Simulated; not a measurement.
# BPrPd3, a composed functional: a self-consistent calculation at fixed positions

Program: an electronic-structure code (development build), plane waves with its own PAW datasets. The cell matches entry 1511296 of the Crystallography Open Database, at 0.960 times its volume per atom.

## Input

Lengths are in Å, energies in eV and positions fractional. Keys for the starting density, mixing and convergence are left out.

```yaml
crystal:
  lattice:
    - [4.13742614, 0.0, 0.0]
    - [0.0, 4.13742614, 0.0]
    - [0.0, 0.0, 4.13742614]
  atoms:
    - { symbol: B, position: [0.5, 0.5, 0.5] }
    - { symbol: Pr, position: [0.0, 0.0, 0.0] }
    - { symbol: Pd, position: [0.0, 0.5, 0.5] }
    - { symbol: Pd, position: [0.5, 0.0, 0.5] }
    - { symbol: Pd, position: [0.5, 0.5, 0.0] }
kpoints:
  mp_grid: { grid: [4, 4, 4], shift: [0.0, 0.0, 0.0] }
magnetization:
  spin_polarized: true
scf:
  occupations: { method: fermi_dirac, width: 0.0975 }
hamiltonian:
  pseudopotentials: { kind: paw }
  xc:
    exchange: { pbe: { weight: 1.0, kappa: 1.13, mu: 0.1026 } }
    correlation: { pbe: 1.0 }
basis:
  ecutwfc: 420
```

## Result

- Free energy: -27607.5679 eV per cell, -5521.5136 eV per atom (its zero depends on the PAW datasets)
- Energy extrapolated to zero smearing: -27607.4233 eV per cell
- Valence electrons: 70
- k-points at the start of the run: 10
- Spin: collinear
- Total spin moment of the cell: about 1.9 μB

Electrons near each atom are the smooth valence density's integral over a sphere (radii in Å: B 1.15, Pr 1.40, Pd 1.40). The spheres may overlap, only waves up to 11 Å⁻¹ are summed, and the values aren't ionic charges. The spin moments are the program's own, from other spheres that don't overlap.

| Atom | Electrons | Spin moment, μB |
|---|---|---|
| B 1 | 3.47 | -0.02 |
| Pr 2 | 10.63 | 1.94 |
| Pd 3 | 17.72 | -0.03 |
| Pd 4 | 17.72 | -0.03 |
| Pd 5 | 17.72 | -0.03 |

Long-wave Fourier components of the smooth valence density, as its integral over the cell times exp(-iG·r), in electrons:

| h k l | d, Å | Re | Im |
|---|---|---|---|
| 0 0 1 | 4.137 | -8.03 | 0.00 |
| 0 1 0 | 4.137 | -8.03 | 0.00 |
| 1 0 0 | 4.137 | -8.03 | 0.00 |
| 0 1 1 | 2.926 | -4.71 | 0.00 |
| 0 1 -1 | 2.926 | -4.71 | 0.00 |
| 1 0 1 | 2.926 | -4.71 | 0.00 |
| 1 0 -1 | 2.926 | -4.71 | 0.00 |
| 1 1 0 | 2.926 | -4.71 | 0.00 |
| 1 -1 0 | 2.926 | -4.71 | 0.00 |
| 1 1 1 | 2.389 | 30.8 | 0.00 |
| 1 1 -1 | 2.389 | 30.8 | 0.00 |
| 1 -1 1 | 2.389 | 30.8 | 0.00 |
| 1 -1 -1 | 2.389 | 30.8 | 0.00 |
| 0 0 2 | 2.069 | 26.3 | 0.00 |

This state isn't known to be the ground state. An open f shell has many self-consistent states, and a run often ends in a higher one.
